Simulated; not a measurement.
# TeGaO4, RPBE: a self-consistent calculation at fixed positions

Program: an electronic-structure code (development build), plane waves with its own PAW datasets. The cell is a known structure type with other elements put in, then strained and with its atoms displaced. It was generated, and needn't be a real material.

## Input

Lengths are in Å, energies in eV and positions fractional. Keys for the starting density, mixing and convergence are left out.

```yaml
crystal:
  lattice:
    - [0.055219, 5.146426, 0.115353]
    - [4.992571, 0.055219, -0.064529]
    - [2.57335, 2.512417, -3.811114]
  atoms:
    - { symbol: Te, position: [0.019614, 0.987491, 0.992708] }
    - { symbol: Ga, position: [0.740051, 0.25543, 0.487013] }
    - { symbol: O, position: [0.386811, 0.283903, 0.727903] }
    - { symbol: O, position: [0.72371, 0.153613, 0.247511] }
    - { symbol: O, position: [0.867506, 0.979777, 0.754285] }
    - { symbol: O, position: [0.01618, 0.616658, 0.253292] }
kpoints:
  mp_grid: { grid: [4, 4, 5], shift: [0.0, 0.0, 0.0] }
magnetization:
  spin_polarized: false
scf:
  occupations: { method: cold, width: 0.1327 }
  lower_state_search: "off"
hamiltonian:
  pseudopotentials: { kind: paw }
  xc: rpbe
basis:
  ecutwfc: 420
```

## Result

- Free energy: -13047.1202 eV per cell, -2174.5200 eV per atom (its zero depends on the PAW datasets)
- Energy extrapolated to zero smearing: -13047.1172 eV per cell
- Valence electrons: 53
- k-points at the start of the run: 42
- Spin: not polarised

Electrons near each atom are the smooth valence density's integral over a sphere (radii in Å: Te 1.40, Ga 1.40, O 0.95). The spheres may overlap, only waves up to 11 Å⁻¹ are summed, and the values aren't ionic charges.

| Atom | Electrons |
|---|---|
| Te 1 | 15.98 |
| Ga 2 | 14.90 |
| O 3 | 5.91 |
| O 4 | 5.88 |
| O 5 | 5.91 |
| O 6 | 6.08 |

Long-wave Fourier components of the smooth valence density, as its integral over the cell times exp(-iG·r), in electrons:

| h k l | d, Å | Re | Im |
|---|---|---|---|
| 1 0 0 | 4.363 | 14.9 | 14.2 |
| 0 1 1 | 4.234 | 14.9 | 17.3 |
| 1 0 1 | 4.182 | 17.5 | -15.1 |
| 0 1 0 | 4.132 | 14.1 | -14.7 |
| 0 0 1 | 3.833 | 0.35 | -0.39 |
| 1 1 1 | 3.622 | 0.09 | -1.36 |
| 1 -1 0 | 3.541 | -0.23 | -3.56 |
| 1 -1 -1 | 2.669 | 17.1 | -15.1 |
| 1 1 0 | 2.650 | 17.2 | 12.9 |
| 1 1 2 | 2.616 | 16.5 | -10.4 |
| 2 0 1 | 2.571 | 5.68 | -0.30 |
| 1 -1 1 | 2.538 | 14.7 | 13.8 |
| 0 2 1 | 2.495 | 6.21 | 2.72 |
| 1 0 -1 | 2.331 | 4.48 | -5.12 |

This state isn't known to be the ground state.
